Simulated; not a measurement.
# SrTl, a composed functional: a self-consistent calculation at fixed positions

Program: an electronic-structure code (development build), plane waves with its own PAW datasets. The cell matches entry 1527197 of the Crystallography Open Database, at 0.986 times its volume per atom.

## Input

Lengths are in Å, energies in eV and positions fractional. Keys for the starting density, mixing and convergence are left out.

```yaml
crystal:
  lattice:
    - [4.018983, 0.0, 0.0]
    - [0.0, 4.018983, 0.0]
    - [0.0, 0.0, 4.018983]
  atoms:
    - { symbol: Sr, position: [0.0, 0.0, 0.0] }
    - { symbol: Tl, position: [0.5, 0.5, 0.5] }
kpoints:
  mp_grid: { grid: [3, 3, 3], shift: [0, 0, 0] }
magnetization:
  spin_polarized: false
scf:
  occupations: { method: fermi_dirac, width: 0.0687 }
hamiltonian:
  pseudopotentials: { kind: paw }
  xc:
    exchange: pbe
    correlation: pbe
    exx: { coeff: 0.421, omega: 0.252 }
basis:
  ecutwfc: 420
```

## Result

The hybrid ran on the mesh above. Its free energy and density were then corrected to a 5×5×5 mesh, by adding the change that a PBE run showed between the two meshes.

- Free energy: -14999.4533 eV per cell, -7499.7267 eV per atom (its zero depends on the PAW datasets)
- Valence electrons: 23
- k-points at the start of the run: 4
- Spin: not polarised

Electrons near each atom are the smooth valence density's integral over a sphere (radii in Å: Sr 1.40, Tl 1.40). The spheres may overlap, only waves up to 11 Å⁻¹ are summed, and the values aren't ionic charges.

| Atom | Electrons |
|---|---|
| Sr 1 | 8.01 |
| Tl 2 | 11.32 |

Long-wave Fourier components of the smooth valence density, as its integral over the cell times exp(-iG·r), in electrons:

| h k l | d, Å | Re | Im |
|---|---|---|---|
| 0 0 1 | 4.019 | -2.89 | 0.00 |
| 0 1 0 | 4.019 | -2.89 | 0.00 |
| 1 0 0 | 4.019 | -2.89 | 0.00 |
| 0 1 1 | 2.842 | 10.8 | 0.00 |
| 0 1 -1 | 2.842 | 10.8 | 0.00 |
| 1 0 1 | 2.842 | 10.8 | 0.00 |
| 1 0 -1 | 2.842 | 10.8 | 0.00 |
| 1 1 0 | 2.842 | 10.8 | 0.00 |
| 1 -1 0 | 2.842 | 10.8 | 0.00 |
| 1 1 1 | 2.320 | -1.61 | 0.00 |
| 1 1 -1 | 2.320 | -1.61 | 0.00 |
| 1 -1 1 | 2.320 | -1.61 | 0.00 |
| 1 -1 -1 | 2.320 | -1.61 | 0.00 |
| 0 0 2 | 2.010 | 6.21 | 0.00 |

This state isn't known to be the ground state.
